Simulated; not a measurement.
# Ba2CaOsI6, HSE06: a self-consistent calculation at fixed positions

Program: an electronic-structure code (development build), plane waves with its own PAW datasets. The cell is a known structure type with other elements put in, at an estimated volume. It was generated, and needn't be a real material.

## Input

Lengths are in Å, energies in eV and positions fractional. Keys for the starting density, mixing and convergence are left out.

```yaml
crystal:
  lattice:
    - [0.0, 5.622593, 5.622593]
    - [5.622593, 0.0, 5.622593]
    - [5.622593, 5.622593, 0.0]
  atoms:
    - { symbol: Ba, position: [0.25, 0.25, 0.25] }
    - { symbol: Ba, position: [0.75, 0.75, 0.75] }
    - { symbol: Ca, position: [0.5, 0.5, 0.5] }
    - { symbol: Os, position: [0.0, 0.0, 0.0] }
    - { symbol: I, position: [0.767, 0.233, 0.233] }
    - { symbol: I, position: [0.233, 0.767, 0.233] }
    - { symbol: I, position: [0.233, 0.767, 0.767] }
    - { symbol: I, position: [0.767, 0.233, 0.767] }
    - { symbol: I, position: [0.233, 0.233, 0.767] }
    - { symbol: I, position: [0.767, 0.767, 0.233] }
kpoints:
  mp_grid: { grid: [2, 2, 2], shift: [0, 0, 0] }
magnetization:
  spin_polarized: false
scf:
  occupations: { method: gaussian, width: 0.0138 }
hamiltonian:
  pseudopotentials: { kind: paw }
  xc: hse06
basis:
  ecutwfc: 420
```

## Result

The hybrid ran on the mesh above. Its free energy and density were then corrected to a 3×3×3 mesh, by adding the change that a PBE run showed between the two meshes.

- Free energy: -70225.6593 eV per cell, -7022.5659 eV per atom (its zero depends on the PAW datasets)
- Valence electrons: 148
- k-points at the start of the run: 3
- Spin: not polarised

Electrons near each atom are the smooth valence density's integral over a sphere (radii in Å: Ba 1.40, Ca 1.40, Os 1.40, I 1.40). The spheres may overlap, only waves up to 11 Å⁻¹ are summed, and the values aren't ionic charges.

| Atom | Electrons |
|---|---|
| Ba 1 | 7.26 |
| Ba 2 | 7.26 |
| Ca 3 | 8.50 |
| Os 4 | 15.16 |
| I 5 | 15.21 |
| I 6 | 15.21 |
| I 7 | 15.21 |
| I 8 | 15.21 |
| I 9 | 15.21 |
| I 10 | 15.21 |

Long-wave Fourier components of the smooth valence density, as its integral over the cell times exp(-iG·r), in electrons:

| h k l | d, Å | Re | Im |
|---|---|---|---|
| 0 0 1 | 6.492 | 15.2 | 0.00 |
| 0 1 0 | 6.492 | 15.2 | 0.00 |
| 1 0 0 | 6.492 | 15.2 | 0.00 |
| 1 1 1 | 6.492 | 15.2 | 0.00 |
| 0 1 1 | 5.623 | 37.4 | 0.00 |
| 1 0 1 | 5.623 | 37.4 | 0.00 |
| 1 1 0 | 5.623 | 37.4 | 0.00 |
| 1 2 1 | 3.976 | 4.60 | 0.00 |
| 2 1 1 | 3.976 | 4.60 | 0.00 |
| 0 1 -1 | 3.976 | 4.60 | 0.00 |
| 1 0 -1 | 3.976 | 4.60 | 0.00 |
| 1 1 2 | 3.976 | 4.60 | 0.00 |
| 1 -1 0 | 3.976 | 4.60 | 0.00 |
| 0 1 2 | 3.391 | 1.96 | 0.00 |

This state isn't known to be the ground state.
